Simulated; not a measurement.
# CoS4Mo2, a composed functional: a self-consistent calculation at fixed positions

Program: an electronic-structure code (development build), plane waves with its own PAW datasets. The cell is strained, with displaced atoms. It was generated, and needn't be a real material.

## Input

Lengths are in Å, energies in eV and positions fractional. Keys for the starting density, mixing and convergence are left out.

```yaml
crystal:
  lattice:
    - [0.016083, 3.196007, 0.014643]
    - [3.620806, -1.556803, 5.066544]
    - [2.830546, -0.009075, -5.095712]
  atoms:
    - { symbol: Co, position: [0.031119, 0.95075, 0.985165] }
    - { symbol: S, position: [0.32613, 0.733292, 0.021208] }
    - { symbol: S, position: [0.659387, 0.307619, 0.971599] }
    - { symbol: S, position: [0.127764, 0.204565, 0.442088] }
    - { symbol: S, position: [0.937964, 0.799528, 0.57479] }
    - { symbol: Mo, position: [0.239736, 0.504536, 0.303753] }
    - { symbol: Mo, position: [0.770635, 0.46286, 0.680653] }
kpoints:
  mp_grid: { grid: [6, 3, 4], shift: [0.5, 0.5, 0.0] }
magnetization:
  spin_polarized: false
scf:
  occupations: { method: fermi_dirac }
  lower_state_search: "off"
hamiltonian:
  pseudopotentials: { kind: paw }
  xc: { exchange: slater, correlation: lyp }
basis:
  ecutwfc: 420
```

## Result

- Free energy: -18042.5670 eV per cell, -2577.5096 eV per atom (its zero depends on the PAW datasets)
- Energy extrapolated to zero smearing: -18042.4948 eV per cell
- Valence electrons: 69
- k-points at the start of the run: 36
- Spin: not polarised

Electrons near each atom are the smooth valence density's integral over a sphere (radii in Å: Co 1.39, S 1.32, Mo 1.40). The spheres may overlap, only waves up to 11 Å⁻¹ are summed, and the values aren't ionic charges.

| Atom | Electrons |
|---|---|
| Co 1 | 17.30 |
| S 2 | 5.82 |
| S 3 | 5.59 |
| S 4 | 5.74 |
| S 5 | 5.59 |
| Mo 6 | 13.03 |
| Mo 7 | 13.25 |

Long-wave Fourier components of the smooth valence density, as its integral over the cell times exp(-iG·r), in electrons:

| h k l | d, Å | Re | Im |
|---|---|---|---|
| 0 1 0 | 5.636 | -7.53 | 2.60 |
| 0 0 1 | 5.267 | 7.28 | 1.66 |
| 0 1 -1 | 5.086 | 18.1 | 4.10 |
| 0 1 1 | 3.220 | 15.9 | 6.66 |
| 0 2 -1 | 3.097 | 10.1 | 7.53 |
| 1 0 0 | 3.085 | 15.7 | -3.56 |
| 1 -1 0 | 3.064 | 7.76 | -7.21 |
| 0 1 -2 | 2.912 | 19.2 | 1.77 |
| 0 2 0 | 2.818 | 15.7 | 11.2 |
| 1 0 -1 | 2.806 | 20.2 | -4.18 |
| 1 -1 1 | 2.797 | 20.4 | -6.21 |
| 0 0 2 | 2.633 | 8.60 | 1.15 |
| 0 2 -2 | 2.543 | -6.53 | 4.20 |
| 1 0 1 | 2.538 | -6.49 | -0.62 |

This state isn't known to be the ground state.
